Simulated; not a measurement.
# Cu4Se8Y4, r2SCAN: a self-consistent calculation at fixed positions

Program: an electronic-structure code (development build), plane waves with its own PAW datasets. The cell is a known structure type with other elements put in, at an estimated volume. It was generated, and needn't be a real material.

## Input

Lengths are in Å, energies in eV and positions fractional. Keys for the starting density, mixing and convergence are left out.

```yaml
crystal:
  lattice:
    - [13.77899, 0.0, 0.0]
    - [0.0, 4.077672, 0.0]
    - [0.0, 0.0, 6.443237]
  atoms:
    - { symbol: Cu, position: [0.4465, 0.25, 0.3919] }
    - { symbol: Cu, position: [0.0535, 0.75, 0.8919] }
    - { symbol: Cu, position: [0.9465, 0.25, 0.1081] }
    - { symbol: Cu, position: [0.5535, 0.75, 0.6081] }
    - { symbol: Se, position: [0.4623, 0.25, 0.7597] }
    - { symbol: Se, position: [0.0377, 0.75, 0.2597] }
    - { symbol: Se, position: [0.9623, 0.25, 0.7403] }
    - { symbol: Se, position: [0.5377, 0.75, 0.2403] }
    - { symbol: "Y", position: [0.13488, 0.25, 0.4925] }
    - { symbol: "Y", position: [0.36512, 0.75, 0.9925] }
    - { symbol: "Y", position: [0.63488, 0.25, 0.0075] }
    - { symbol: "Y", position: [0.86512, 0.75, 0.5075] }
    - { symbol: Se, position: [0.2934, 0.25, 0.231] }
    - { symbol: Se, position: [0.2066, 0.75, 0.731] }
    - { symbol: Se, position: [0.7934, 0.25, 0.269] }
    - { symbol: Se, position: [0.7066, 0.75, 0.769] }
kpoints:
  mp_grid: { grid: [2, 5, 3], shift: [0.0, 0.0, 0.0] }
magnetization:
  spin_polarized: false
scf:
  occupations: { method: fermi_dirac }
  lower_state_search: "off"
hamiltonian:
  pseudopotentials: { kind: paw }
  xc: r2scan
basis:
  ecutwfc: 500
```

## Result

- Free energy: -85811.2705 eV per cell, -5363.2044 eV per atom (its zero depends on the PAW datasets)
- Energy extrapolated to zero smearing: -85811.2704 eV per cell
- Valence electrons: 248
- k-points at the start of the run: 12
- Spin: not polarised

Electrons near each atom are the smooth valence density's integral over a sphere (radii in Å: Cu 1.40, Se 1.40, Y 1.40). The spheres may overlap, only waves up to 11 Å⁻¹ are summed, and the values aren't ionic charges.

| Atom | Electrons |
|---|---|
| Cu 1 | 18.57 |
| Cu 2 | 18.57 |
| Cu 3 | 18.57 |
| Cu 4 | 18.57 |
| Se 5 | 15.29 |
| Se 6 | 15.29 |
| Se 7 | 15.29 |
| Se 8 | 15.29 |
| Y 9 | 8.85 |
| Y 10 | 8.85 |
| Y 11 | 8.85 |
| Y 12 | 8.85 |
| Se 13 | 15.26 |
| Se 14 | 15.26 |
| Se 15 | 15.26 |
| Se 16 | 15.26 |

Long-wave Fourier components of the smooth valence density, as the integral over the cell of the density times exp(-iG·r), in electrons:

| h k l | d, Å | Re | Im |
|---|---|---|---|
| 2 0 0 | 6.889 | 53.4 | 0.00 |
| 1 0 1 | 5.837 | 23.6 | 0.00 |
| 1 0 -1 | 5.837 | 23.6 | 0.00 |
| 2 0 1 | 4.706 | 28.3 | 0.00 |
| 2 0 -1 | 4.706 | -28.3 | 0.00 |
| 3 0 1 | 3.740 | 49.4 | 0.00 |
| 3 0 -1 | 3.740 | 49.4 | 0.00 |
| 2 1 0 | 3.509 | 61.3 | 0.00 |
| 2 -1 0 | 3.509 | -61.3 | 0.00 |
| 0 1 1 | 3.446 | -39.6 | 0.00 |
| 0 1 -1 | 3.446 | 39.6 | 0.00 |
| 4 0 0 | 3.445 | 40.2 | 0.00 |
| 1 1 1 | 3.343 | 27.0 | 0.00 |
| 1 1 -1 | 3.343 | 27.0 | 0.00 |

This state isn't known to be the ground state.
